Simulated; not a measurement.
# Mg8, r2SCAN: a self-consistent calculation at fixed positions

Program: an electronic-structure code (development build), plane waves with its own PAW datasets. The cell is strained, with displaced atoms. It was generated, and needn't be a real material.

## Input

Lengths are in Å, energies in eV and positions fractional. Keys for the starting density, mixing and convergence are left out.

```yaml
crystal:
  lattice:
    - [4.794124, 2.781596, 0.003774]
    - [-3.189142, 5.55117, 0.005343]
    - [1.600671, 2.784112, 5.214482]
  atoms:
    - { symbol: Mg, position: [0.028625, 0.154648, 0.242669] }
    - { symbol: Mg, position: [0.05826, 0.717997, 0.293528] }
    - { symbol: Mg, position: [0.51921, 0.920778, 0.296407] }
    - { symbol: Mg, position: [0.50726, 0.409991, 0.273695] }
    - { symbol: Mg, position: [0.419383, 0.580641, 0.791374] }
    - { symbol: Mg, position: [0.461379, 0.103362, 0.722297] }
    - { symbol: Mg, position: [0.920474, 0.30892, 0.776865] }
    - { symbol: Mg, position: [0.000319, 0.870963, 0.758185] }
kpoints:
  mp_grid: { grid: [4, 3, 4], shift: [0.0, 0.5, 0.5] }
magnetization:
  spin_polarized: false
scf:
  occupations: { method: gaussian, width: 0.0118 }
  lower_state_search: "off"
hamiltonian:
  pseudopotentials: { kind: paw }
  xc: r2scan
basis:
  ecutwfc: 500
```

## Result

- Free energy: -15410.4765 eV per cell, -1926.3096 eV per atom (its zero depends on the PAW datasets)
- Energy extrapolated to zero smearing: -15410.4765 eV per cell
- Valence electrons: 80
- k-points at the start of the run: 24
- Spin: not polarised

Electrons near each atom are the smooth valence density's integral over a sphere (radii in Å: Mg 1.40). The spheres may overlap, only waves up to 11 Å⁻¹ are summed, and the values aren't ionic charges.

| Atom | Electrons |
|---|---|
| Mg 1 | 8.90 |
| Mg 2 | 8.88 |
| Mg 3 | 8.91 |
| Mg 4 | 8.85 |
| Mg 5 | 8.83 |
| Mg 6 | 8.91 |
| Mg 7 | 8.87 |
| Mg 8 | 8.89 |

Long-wave Fourier components of the smooth valence density, as its integral over the cell times exp(-iG·r), in electrons:

| h k l | d, Å | Re | Im |
|---|---|---|---|
| 0 1 0 | 6.117 | 5.82 | -2.07 |
| 0 0 1 | 5.211 | -3.10 | 0.23 |
| 1 0 1 | 4.896 | 2.07 | 1.41 |
| 1 0 0 | 4.891 | -0.35 | -5.29 |
| 0 1 1 | 4.712 | -0.58 | -3.01 |
| 1 1 1 | 4.118 | 5.06 | -1.04 |
| 1 -1 0 | 4.100 | -0.07 | -1.12 |
| 1 1 0 | 3.591 | 10.8 | 2.49 |
| 1 -1 1 | 3.583 | 2.79 | 1.66 |
| 0 1 -1 | 3.491 | -6.08 | -1.08 |
| 0 2 1 | 3.061 | 3.39 | 0.71 |
| 0 2 0 | 3.058 | -2.16 | 2.04 |
| 1 1 2 | 2.962 | -11.0 | 3.23 |
| 1 -1 -1 | 2.952 | 3.65 | 6.94 |

This state isn't known to be the ground state.
